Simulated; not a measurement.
# Tl2ZnSnSe4, BLYP: a self-consistent calculation at fixed positions

Program: an electronic-structure code (development build), plane waves with its own PAW datasets. The cell is a known structure type with other elements put in, at an estimated volume. It was generated, and needn't be a real material.

## Input

Lengths are in Å, energies in eV and positions fractional. Keys for the starting density, mixing and convergence are left out.

```yaml
crystal:
  lattice:
    - [-4.027501, 4.027501, 3.450074]
    - [4.027501, -4.027501, 3.450074]
    - [4.027501, 4.027501, -3.450074]
  atoms:
    - { symbol: Tl, position: [0.5, 0.0, 0.5] }
    - { symbol: Tl, position: [0.0, 0.5, 0.5] }
    - { symbol: Zn, position: [0.5, 0.5, 0.0] }
    - { symbol: Sn, position: [0.0, 0.0, 0.0] }
    - { symbol: Se, position: [0.42166, 0.42166, 0.36418] }
    - { symbol: Se, position: [0.57834, 0.94252, 0.0] }
    - { symbol: Se, position: [0.05748, 0.05748, 0.63582] }
    - { symbol: Se, position: [0.94252, 0.57834, 0.0] }
kpoints:
  mp_grid: { grid: [4, 4, 3], shift: [0.5, 0.5, 0.0] }
magnetization:
  spin_polarized: false
scf:
  occupations: { method: fermi_dirac }
  lower_state_search: "off"
hamiltonian:
  pseudopotentials: { kind: paw }
  xc: blyp
basis:
  ecutwfc: 420
```

## Result

- Free energy: -54237.1991 eV per cell, -6779.6499 eV per atom (its zero depends on the PAW datasets)
- Energy extrapolated to zero smearing: -54237.1950 eV per cell
- Valence electrons: 116
- k-points at the start of the run: 16
- Spin: not polarised

Electrons near each atom are the smooth valence density's integral over a sphere (radii in Å: Tl 1.40, Zn 1.40, Sn 1.40, Se 1.40). The spheres may overlap, only waves up to 11 Å⁻¹ are summed, and the values aren't ionic charges.

| Atom | Electrons |
|---|---|
| Tl 1 | 11.16 |
| Tl 2 | 11.16 |
| Zn 3 | 10.87 |
| Sn 4 | 12.15 |
| Se 5 | 14.91 |
| Se 6 | 14.91 |
| Se 7 | 14.91 |
| Se 8 | 14.91 |

Long-wave Fourier components of the smooth valence density, as its integral over the cell times exp(-iG·r), in electrons:

| h k l | d, Å | Re | Im |
|---|---|---|---|
| 0 0 1 | 5.696 | 10.7 | 0.00 |
| 1 -1 0 | 5.696 | 10.7 | 0.00 |
| 0 1 0 | 5.240 | 2.33 | 0.00 |
| 0 1 -1 | 5.240 | 2.33 | 0.00 |
| 1 0 0 | 5.240 | 2.33 | 0.00 |
| 1 0 -1 | 5.240 | 2.33 | 0.00 |
| 1 -1 1 | 4.027 | 3.81 | 0.00 |
| 1 -1 -1 | 4.027 | 3.81 | 0.00 |
| 1 1 -1 | 3.450 | -13.4 | 0.00 |
| 0 1 1 | 3.193 | -0.96 | 31.1 |
| 0 1 -2 | 3.193 | -0.96 | 31.1 |
| 1 0 1 | 3.193 | -0.96 | 31.1 |
| 1 0 -2 | 3.193 | -0.96 | 31.1 |
| 1 -2 0 | 3.193 | -0.96 | 31.1 |

This state isn't known to be the ground state.
